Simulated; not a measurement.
# Hg4Tl4Sb4, PBE with spin-orbit coupling: a self-consistent calculation at fixed positions

Program: an electronic-structure code (development build), plane waves with its own PAW datasets. The cell is a known structure type with other elements put in, then strained and with its atoms displaced. It was generated, and needn't be a real material.

## Input

Lengths are in Å, energies in eV and positions fractional. Keys for the starting density, mixing and convergence are left out.

```yaml
crystal:
  lattice:
    - [7.8944, -0.089158, 0.036687]
    - [-0.053263, 4.721882, 0.04068]
    - [0.038199, 0.070901, 8.278874]
  atoms:
    - { symbol: Hg, position: [0.812808, 0.802196, 0.433255] }
    - { symbol: Hg, position: [0.621748, 0.170676, 0.916076] }
    - { symbol: Hg, position: [0.319202, 0.675994, 0.112227] }
    - { symbol: Hg, position: [0.135829, 0.287756, 0.562074] }
    - { symbol: Tl, position: [0.520598, 0.803365, 0.704353] }
    - { symbol: Tl, position: [0.065119, 0.230099, 0.200512] }
    - { symbol: Tl, position: [0.999738, 0.753126, 0.829047] }
    - { symbol: Tl, position: [0.532209, 0.267788, 0.318279] }
    - { symbol: Sb, position: [0.724869, 0.821932, 0.106554] }
    - { symbol: Sb, position: [0.830163, 0.265408, 0.554087] }
    - { symbol: Sb, position: [0.189889, 0.839585, 0.395363] }
    - { symbol: Sb, position: [0.348637, 0.223879, 0.877056] }
kpoints:
  mp_grid: { grid: [3, 4, 2], shift: [0.0, 0.0, 0.0] }
magnetization:
  noncollinear: true
  spin_orbit: true
scf:
  occupations: { method: fermi_dirac }
hamiltonian:
  pseudopotentials: { kind: paw_fr }
  xc: pbe
basis:
  ecutwfc: 420
```

## Result

- Free energy: -127275.3484 eV per cell, -10606.2790 eV per atom (its zero depends on the PAW datasets)
- Energy extrapolated to zero smearing: -127275.2902 eV per cell
- Valence electrons: 192
- k-points at the start of the run: 14
- Spin: spinor wavefunctions, with every site's spin moment under 0.01 μB

Electrons near each atom are the smooth valence density's integral over a sphere (radii in Å: Hg 1.40, Tl 1.40, Sb 1.40). The spheres may overlap, only waves up to 11 Å⁻¹ are summed, and the values aren't ionic charges.

| Atom | Electrons |
|---|---|
| Hg 1 | 18.88 |
| Hg 2 | 19.19 |
| Hg 3 | 18.67 |
| Hg 4 | 18.88 |
| Tl 5 | 11.38 |
| Tl 6 | 11.40 |
| Tl 7 | 11.22 |
| Tl 8 | 11.29 |
| Sb 9 | 13.26 |
| Sb 10 | 13.48 |
| Sb 11 | 13.30 |
| Sb 12 | 13.52 |

Long-wave Fourier components of the smooth valence density, as its integral over the cell times exp(-iG·r), in electrons:

| h k l | d, Å | Re | Im |
|---|---|---|---|
| 0 0 1 | 8.278 | -6.18 | -6.27 |
| 1 0 0 | 7.893 | -0.94 | 0.02 |
| 1 0 1 | 5.740 | -37.9 | -10.7 |
| 1 0 -1 | 5.685 | -29.7 | -0.17 |
| 0 1 0 | 4.720 | 17.5 | -3.32 |
| 0 0 2 | 4.139 | 19.6 | 6.98 |
| 0 1 1 | 4.131 | 18.8 | 7.10 |
| 1 -1 0 | 4.092 | 2.37 | 11.4 |
| 0 1 -1 | 4.070 | -16.1 | 3.24 |
| 1 1 0 | 4.011 | -9.70 | 18.7 |
| 2 0 0 | 3.946 | -17.6 | -11.2 |
| 1 -1 -1 | 3.683 | -17.5 | 4.55 |
| 1 0 2 | 3.680 | 1.71 | 2.81 |
| 1 -1 1 | 3.654 | -6.01 | -11.8 |

This state isn't known to be the ground state.
